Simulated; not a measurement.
# Pt6CdSn, r2SCAN0: a self-consistent calculation at fixed positions

Program: an electronic-structure code (development build), plane waves with its own PAW datasets. The cell is a known structure type with other elements put in, then strained and with its atoms displaced. It was generated, and needn't be a real material.

## Input

Lengths are in Å, energies in eV and positions fractional. Keys for the starting density, mixing and convergence are left out.

```yaml
crystal:
  lattice:
    - [5.83161, 0.008809, -0.002901]
    - [-2.908176, 5.095782, 0.045063]
    - [-0.007692, -3.354888, 5.257538]
  atoms:
    - { symbol: Pt, position: [0.415809, 0.215058, 0.258168] }
    - { symbol: Pt, position: [0.012844, 0.434489, 0.247551] }
    - { symbol: Pt, position: [0.806545, 0.821475, 0.245442] }
    - { symbol: Pt, position: [0.57839, 0.759177, 0.750235] }
    - { symbol: Pt, position: [0.972618, 0.560283, 0.757901] }
    - { symbol: Pt, position: [0.210294, 0.172245, 0.751842] }
    - { symbol: Cd, position: [0.501064, 0.991897, 0.501551] }
    - { symbol: Sn, position: [0.981818, 0.985627, 0.007566] }
kpoints:
  mp_grid: { grid: [2, 3, 2], shift: [0, 0, 0] }
magnetization:
  spin_polarized: false
scf:
  occupations: { method: fermi_dirac }
hamiltonian:
  pseudopotentials: { kind: paw }
  xc: r2scan0
basis:
  ecutwfc: 500
```

## Result

The hybrid ran on the mesh above. Its free energy and density were then corrected to a 4×4×4 mesh, by adding the change that an r2SCAN run showed between the two meshes.

- Free energy: -89497.0206 eV per cell, -11187.1276 eV per atom (its zero depends on the PAW datasets)
- Valence electrons: 142
- k-points at the start of the run: 8
- Spin: not polarised

Electrons near each atom are the smooth valence density's integral over a sphere (radii in Å: Pt 1.40, Cd 1.40, Sn 1.40). The spheres may overlap, only waves up to 11 Å⁻¹ are summed, and the values aren't ionic charges.

| Atom | Electrons |
|---|---|
| Pt 1 | 17.02 |
| Pt 2 | 17.04 |
| Pt 3 | 17.22 |
| Pt 4 | 17.14 |
| Pt 5 | 17.08 |
| Pt 6 | 16.95 |
| Cd 7 | 18.99 |
| Sn 8 | 14.40 |

Long-wave Fourier components of the smooth valence density, as its integral over the cell times exp(-iG·r), in electrons:

| h k l | d, Å | Re | Im |
|---|---|---|---|
| 0 0 1 | 5.286 | -4.97 | -0.36 |
| 1 0 0 | 4.839 | 6.36 | 1.77 |
| 0 1 -1 | 4.831 | 7.44 | 3.68 |
| 1 -1 0 | 4.830 | 8.33 | -2.30 |
| 0 1 0 | 4.323 | 17.3 | 1.90 |
| 1 0 -1 | 4.256 | 18.6 | 4.28 |
| 1 -1 1 | 4.245 | 18.7 | 0.84 |
| 1 0 1 | 3.135 | 31.2 | -0.59 |
| 1 -1 -1 | 3.134 | 27.7 | -1.09 |
| 0 1 -2 | 3.104 | 27.9 | 3.00 |
| 1 1 -1 | 2.941 | -5.79 | 1.70 |
| 1 -2 1 | 2.933 | -7.93 | -1.76 |
| 2 -1 0 | 2.916 | -9.39 | -0.62 |
| 0 1 1 | 2.714 | -15.2 | -0.73 |

This state isn't known to be the ground state.
